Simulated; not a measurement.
# ReF6Rb2, PBE: a self-consistent calculation at fixed positions

Program: an electronic-structure code (development build), plane waves with its own PAW datasets. The cell matches entry 2242481 of the Crystallography Open Database, at 0.972 times its volume per atom.

## Input

Lengths are in Å, energies in eV and positions fractional. Keys for the starting density, mixing and convergence are left out.

```yaml
crystal:
  lattice:
    - [2.967556, 5.139955, 0.0]
    - [-2.967556, 5.139955, 0.0]
    - [0.0, 0.0, 4.672443]
  atoms:
    - { symbol: Re, position: [0.0, 0.0, 0.0] }
    - { symbol: F, position: [0.3151, 0.8425, 0.2231] }
    - { symbol: F, position: [0.8424, 0.3151, 0.2231] }
    - { symbol: F, position: [0.8425, 0.8424, 0.2231] }
    - { symbol: F, position: [0.1576, 0.1575, 0.7769] }
    - { symbol: F, position: [0.1575, 0.6849, 0.7769] }
    - { symbol: F, position: [0.6849, 0.1576, 0.7769] }
    - { symbol: Rb, position: [0.3333, 0.3334, 0.2971] }
    - { symbol: Rb, position: [0.6667, 0.6666, 0.7029] }
kpoints:
  mp_grid: { grid: [4, 4, 4], shift: [0.0, 0.0, 0.0] }
magnetization:
  spin_polarized: false
scf:
  occupations: { method: fermi_dirac }
  lower_state_search: "off"
hamiltonian:
  pseudopotentials: { kind: paw }
  xc: pbe
basis:
  ecutwfc: 420
```

## Result

- Free energy: -22257.4776 eV per cell, -2473.0531 eV per atom (its zero depends on the PAW datasets)
- Energy extrapolated to zero smearing: -22257.2795 eV per cell
- Valence electrons: 75
- k-points at the start of the run: 24
- Spin: not polarised

Electrons near each atom are the smooth valence density's integral over a sphere (radii in Å: Re 1.40, F 0.96, Rb 1.40). The spheres may overlap, only waves up to 11 Å⁻¹ are summed, and the values aren't ionic charges.

| Atom | Electrons |
|---|---|
| Re 1 | 14.49 |
| F 2 | 6.75 |
| F 3 | 6.75 |
| F 4 | 6.75 |
| F 5 | 6.75 |
| F 6 | 6.75 |
| F 7 | 6.75 |
| Rb 8 | 7.47 |
| Rb 9 | 7.47 |

Long-wave Fourier components of the smooth valence density, as its integral over the cell times exp(-iG·r), in electrons:

| h k l | d, Å | Re | Im |
|---|---|---|---|
| 0 1 0 | 5.140 | 14.2 | 0.00 |
| 1 0 0 | 5.140 | 14.2 | 0.00 |
| 1 1 0 | 5.140 | 14.2 | 0.00 |
| 0 0 1 | 4.672 | 13.9 | 0.00 |
| 0 1 1 | 3.457 | 12.5 | 0.00 |
| 0 1 -1 | 3.457 | 11.4 | 0.00 |
| 1 0 1 | 3.457 | 12.5 | 0.00 |
| 1 0 -1 | 3.457 | 11.4 | 0.00 |
| 1 1 1 | 3.457 | 11.4 | 0.00 |
| 1 1 -1 | 3.457 | 12.5 | 0.00 |
| 1 -1 0 | 2.968 | 5.66 | -0.01 |
| 1 2 0 | 2.968 | 5.66 | -0.01 |
| 2 1 0 | 2.968 | 5.66 | 0.01 |
| 0 2 0 | 2.570 | -11.2 | 0.00 |

This state isn't known to be the ground state.
